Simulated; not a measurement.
# CdMgC2Al6, r2SCAN: a self-consistent calculation at fixed positions

Program: an electronic-structure code (development build), plane waves with its own PAW datasets. The cell is a known structure type with other elements put in, at an estimated volume. It was generated, and needn't be a real material.

## Input

Lengths are in Å, energies in eV and positions fractional. Keys for the starting density, mixing and convergence are left out.

```yaml
crystal:
  lattice:
    - [2.761858, 4.783675, 0.0]
    - [-2.761858, 4.783675, 0.0]
    - [0.0, -3.189117, 6.028645]
  atoms:
    - { symbol: Cd, position: [0.0, 0.0, 0.0] }
    - { symbol: Mg, position: [0.5, 0.5, 0.5] }
    - { symbol: C, position: [0.2435, 0.2435, 0.7305] }
    - { symbol: C, position: [0.7565, 0.7565, 0.2695] }
    - { symbol: Al, position: [0.7618, 0.7662, 0.8367] }
    - { symbol: Al, position: [0.3087, 0.7618, 0.8367] }
    - { symbol: Al, position: [0.7662, 0.3087, 0.8367] }
    - { symbol: Al, position: [0.2382, 0.2338, 0.1633] }
    - { symbol: Al, position: [0.6913, 0.2382, 0.1633] }
    - { symbol: Al, position: [0.2338, 0.6913, 0.1633] }
kpoints:
  mp_grid: { grid: [4, 4, 3], shift: [0.5, 0.5, 0.5] }
magnetization:
  spin_polarized: false
scf:
  occupations: { method: fermi_dirac }
  lower_state_search: "off"
hamiltonian:
  pseudopotentials: { kind: paw }
  xc: r2scan
total_charge: -1
basis:
  ecutwfc: 500
```

## Result

- Free energy: -13901.8071 eV per cell, -1390.1807 eV per atom (its zero depends on the PAW datasets)
- Energy extrapolated to zero smearing: -13901.7311 eV per cell
- Valence electrons: 57
- k-points at the start of the run: 24
- Spin: not polarised

Electrons near each atom are the smooth valence density's integral over a sphere (radii in Å: Cd 1.40, Mg 1.40, C 1.06, Al 1.40). The spheres may overlap, only waves up to 11 Å⁻¹ are summed, and the values aren't ionic charges.

| Atom | Electrons |
|---|---|
| Cd 1 | 20.97 |
| Mg 2 | 9.49 |
| C 3 | 3.15 |
| C 4 | 3.15 |
| Al 5 | 3.10 |
| Al 6 | 3.10 |
| Al 7 | 3.10 |
| Al 8 | 3.10 |
| Al 9 | 3.10 |
| Al 10 | 3.10 |

Long-wave Fourier components of the smooth valence density, as its integral over the cell times exp(-iG·r), in electrons:

| h k l | d, Å | Re | Im |
|---|---|---|---|
| 0 0 1 | 6.029 | 14.3 | 0.00 |
| 1 1 -1 | 4.625 | 7.88 | 0.00 |
| 0 1 0 | 4.625 | 7.90 | 0.00 |
| 1 0 0 | 4.625 | 7.90 | 0.00 |
| 0 1 -1 | 4.229 | 20.2 | 0.00 |
| 1 0 -1 | 4.229 | 20.2 | 0.00 |
| 1 1 0 | 4.229 | 20.2 | 0.00 |
| 1 1 -2 | 3.286 | 25.1 | 0.00 |
| 0 1 1 | 3.286 | 25.1 | 0.00 |
| 1 0 1 | 3.286 | 25.1 | 0.00 |
| 0 0 2 | 3.014 | 14.9 | 0.00 |
| 0 1 -2 | 2.885 | 8.11 | 0.00 |
| 1 0 -2 | 2.885 | 8.11 | 0.00 |
| 1 1 1 | 2.885 | 8.10 | 0.00 |

This state isn't known to be the ground state.
